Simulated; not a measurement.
# NdO2Ni, r2SCAN: a self-consistent calculation at fixed positions

Program: an electronic-structure code (development build), plane waves with its own PAW datasets. The cell is strained, with displaced atoms. It was generated, and needn't be a real material.

## Input

Lengths are in Å, energies in eV and positions fractional. Keys for the starting density, mixing and convergence are left out.

```yaml
crystal:
  lattice:
    - [4.02086, -0.005401, -0.007823]
    - [-0.005401, 3.977961, 0.007283]
    - [-0.006546, 0.006095, 3.367971]
  atoms:
    - { symbol: Nd, position: [0.510163, 0.538932, 0.518305] }
    - { symbol: O, position: [0.459775, 0.004909, 0.969934] }
    - { symbol: O, position: [0.964235, 0.508914, 0.015946] }
    - { symbol: Ni, position: [0.038026, 0.997489, 0.971092] }
kpoints:
  mp_grid: { grid: [5, 5, 5], shift: [0.5, 0.5, 0.0] }
magnetization:
  spin_polarized: false
scf:
  occupations: { method: fermi_dirac }
  lower_state_search: standard
hamiltonian:
  pseudopotentials: { kind: paw }
  xc: r2scan
basis:
  ecutwfc: 500
```

## Result

- Free energy: -14328.1839 eV per cell, -3582.0460 eV per atom (its zero depends on the PAW datasets)
- Energy extrapolated to zero smearing: -14328.0032 eV per cell
- Valence electrons: 44
- k-points at the start of the run: 63
- Spin: not polarised

Electrons near each atom are the smooth valence density's integral over a sphere (radii in Å: Nd 1.40, O 0.95, Ni 1.38). The spheres may overlap, only waves up to 11 Å⁻¹ are summed, and the values aren't ionic charges.

| Atom | Electrons |
|---|---|
| Nd 1 | 11.49 |
| O 2 | 5.78 |
| O 3 | 5.67 |
| Ni 4 | 18.32 |

Long-wave Fourier components of the smooth valence density, as its integral over the cell times exp(-iG·r), in electrons:

| h k l | d, Å | Re | Im |
|---|---|---|---|
| 1 0 0 | 4.021 | 6.04 | -3.15 |
| 0 1 0 | 3.978 | 6.71 | 2.50 |
| 0 0 1 | 3.368 | 16.1 | 3.87 |
| 1 -1 0 | 2.832 | 10.5 | -4.68 |
| 1 1 0 | 2.824 | 10.2 | -6.49 |
| 1 0 -1 | 2.587 | 16.5 | -3.80 |
| 1 0 1 | 2.577 | 18.0 | -2.87 |
| 0 1 1 | 2.575 | 17.2 | 1.87 |
| 0 1 -1 | 2.566 | 17.4 | -3.81 |
| 1 -1 -1 | 2.173 | -0.04 | -7.46 |
| 1 1 -1 | 2.164 | -0.08 | -4.70 |
| 1 1 1 | 2.164 | 1.25 | -0.48 |
| 1 -1 1 | 2.162 | 1.04 | -3.22 |
| 2 0 0 | 2.010 | 18.1 | -2.52 |

This state isn't known to be the ground state.
